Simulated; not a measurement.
# Gd2Cr2O8Cl, a composed functional: a self-consistent calculation at fixed positions

Program: an electronic-structure code (development build), plane waves with its own PAW datasets. The cell is a crystal's, with a point defect. It was generated, and needn't be a real material.

## Input

Lengths are in Å, energies in eV and positions fractional. Keys for the starting density, mixing and convergence are left out.

```yaml
crystal:
  lattice:
    - [-3.632533, 3.618925, 3.179587]
    - [3.666319, -3.644255, 3.247024]
    - [3.6654, 3.677122, -3.208482]
  atoms:
    - { symbol: Gd, position: [0.972207, 0.991176, 0.994245] }
    - { symbol: Gd, position: [0.774081, 0.241682, 0.505412] }
    - { symbol: Cr, position: [0.485736, 0.492785, 0.995354] }
    - { symbol: Cr, position: [0.252829, 0.721013, 0.475911] }
    - { symbol: O, position: [0.530585, 0.319689, 0.185668] }
    - { symbol: O, position: [0.092034, 0.404223, 0.326952] }
    - { symbol: O, position: [0.157095, 0.32436, 0.819647] }
    - { symbol: O, position: [0.091878, 0.788097, 0.708864] }
    - { symbol: O, position: [0.255807, 0.918216, 0.311718] }
    - { symbol: O, position: [0.659302, 0.498266, 0.833795] }
    - { symbol: O, position: [0.590175, 0.930348, 0.667183] }
    - { symbol: O, position: [0.696566, 0.882518, 0.217141] }
    - { symbol: Cl, position: [0.449139, 0.514085, 0.643571] }
kpoints:
  mp_grid: { grid: [4, 4, 4], shift: [0.5, 0.5, 0.0] }
magnetization:
  spin_polarized: false
scf:
  occupations: { method: cold, width: 0.0127 }
  lower_state_search: "off"
hamiltonian:
  pseudopotentials: { kind: paw }
  xc: { exchange: { slater: 0.15, rpw86: 0.85 }, correlation: lyp }
basis:
  ecutwfc: 420
```

## Result

- Free energy: -31078.6900 eV per cell, -2390.6685 eV per atom (its zero depends on the PAW datasets)
- Energy extrapolated to zero smearing: -31078.6899 eV per cell
- Valence electrons: 119
- k-points at the start of the run: 32
- Spin: not polarised

Electrons near each atom are the smooth valence density's integral over a sphere (radii in Å: Gd 1.40, Cr 1.40, O 0.95, Cl 1.28). The spheres may overlap, only waves up to 11 Å⁻¹ are summed, and the values aren't ionic charges.

| Atom | Electrons |
|---|---|
| Gd 1 | 15.83 |
| Gd 2 | 15.91 |
| Cr 3 | 16.22 |
| Cr 4 | 16.27 |
| O 5 | 5.59 |
| O 6 | 5.94 |
| O 7 | 5.84 |
| O 8 | 5.55 |
| O 9 | 5.64 |
| O 10 | 6.13 |
| O 11 | 5.82 |
| O 12 | 5.66 |
| Cl 13 | 7.38 |

Long-wave Fourier components of the smooth valence density, as its integral over the cell times exp(-iG·r), in electrons:

| h k l | d, Å | Re | Im |
|---|---|---|---|
| 0 0 1 | 5.195 | -3.65 | 3.15 |
| 1 -1 0 | 5.148 | 4.69 | 9.22 |
| 0 1 0 | 4.858 | -3.42 | -0.81 |
| 0 1 -1 | 4.841 | 2.83 | 4.55 |
| 1 0 -1 | 4.807 | 1.83 | 4.47 |
| 1 0 0 | 4.803 | -3.44 | -0.18 |
| 1 -1 -1 | 3.666 | 49.0 | -12.7 |
| 1 -1 1 | 3.648 | 47.9 | 0.28 |
| 1 1 -1 | 3.213 | -1.32 | -0.16 |
| 0 1 1 | 2.934 | -2.46 | -8.05 |
| 1 -2 0 | 2.925 | -9.86 | 4.50 |
| 0 1 -2 | 2.923 | -3.55 | 2.79 |
| 1 0 -2 | 2.920 | -6.41 | -6.64 |
| 1 -2 1 | 2.917 | -1.45 | -8.83 |

This state isn't known to be the ground state.
